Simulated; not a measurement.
# LaHg2, a composed functional: a self-consistent calculation at fixed positions

Program: an electronic-structure code (development build), plane waves with its own PAW datasets. The cell is strained, with displaced atoms. It was generated, and needn't be a real material.

## Input

Lengths are in Å, energies in eV and positions fractional. Keys for the starting density, mixing and convergence are left out.

```yaml
crystal:
  lattice:
    - [2.458676, 4.512208, -0.092558]
    - [-2.410362, 4.484314, 0.07823]
    - [-0.125387, -0.006073, 3.726535]
  atoms:
    - { symbol: La, position: [0.06118, 0.976323, 0.994114] }
    - { symbol: Hg, position: [0.235992, 0.338369, 0.404198] }
    - { symbol: Hg, position: [0.685621, 0.617025, 0.516681] }
kpoints:
  mp_grid: { grid: [4, 4, 5], shift: [0.0, 0.0, 0.5] }
magnetization:
  spin_polarized: false
scf:
  occupations: { method: fermi_dirac, width: 0.0376 }
  lower_state_search: "off"
hamiltonian:
  pseudopotentials: { kind: paw }
  xc: { exchange: slater, correlation: lyp }
basis:
  ecutwfc: 420
```

## Result

- Free energy: -32832.9928 eV per cell, -10944.3309 eV per atom (its zero depends on the PAW datasets)
- Energy extrapolated to zero smearing: -32832.9842 eV per cell
- Valence electrons: 51
- k-points at the start of the run: 42
- Spin: not polarised

Electrons near each atom are the smooth valence density's integral over a sphere (radii in Å: La 1.40, Hg 1.40). The spheres may overlap, only waves up to 11 Å⁻¹ are summed, and the values aren't ionic charges.

| Atom | Electrons |
|---|---|
| La 1 | 8.21 |
| Hg 2 | 18.80 |
| Hg 3 | 18.77 |

Long-wave Fourier components of the smooth valence density, as its integral over the cell times exp(-iG·r), in electrons:

| h k l | d, Å | Re | Im |
|---|---|---|---|
| 1 1 0 | 4.498 | -13.0 | -9.52 |
| 1 0 0 | 4.296 | 1.05 | -3.65 |
| 0 1 0 | 4.257 | -13.6 | -1.88 |
| 0 0 1 | 3.720 | -21.0 | -6.53 |
| 1 0 -1 | 2.902 | 15.3 | -1.53 |
| 0 1 1 | 2.886 | 11.1 | 3.71 |
| 1 1 -1 | 2.870 | 11.9 | 0.23 |
| 1 1 1 | 2.863 | 20.4 | 11.8 |
| 1 0 1 | 2.730 | -0.80 | -3.25 |
| 0 1 -1 | 2.723 | 22.9 | -1.78 |
| 2 1 0 | 2.565 | 16.9 | 8.97 |
| 1 2 0 | 2.540 | 21.1 | 10.4 |
| 1 -1 0 | 2.430 | 19.4 | 0.52 |
| 2 2 0 | 2.249 | 0.12 | -2.69 |

This state isn't known to be the ground state.
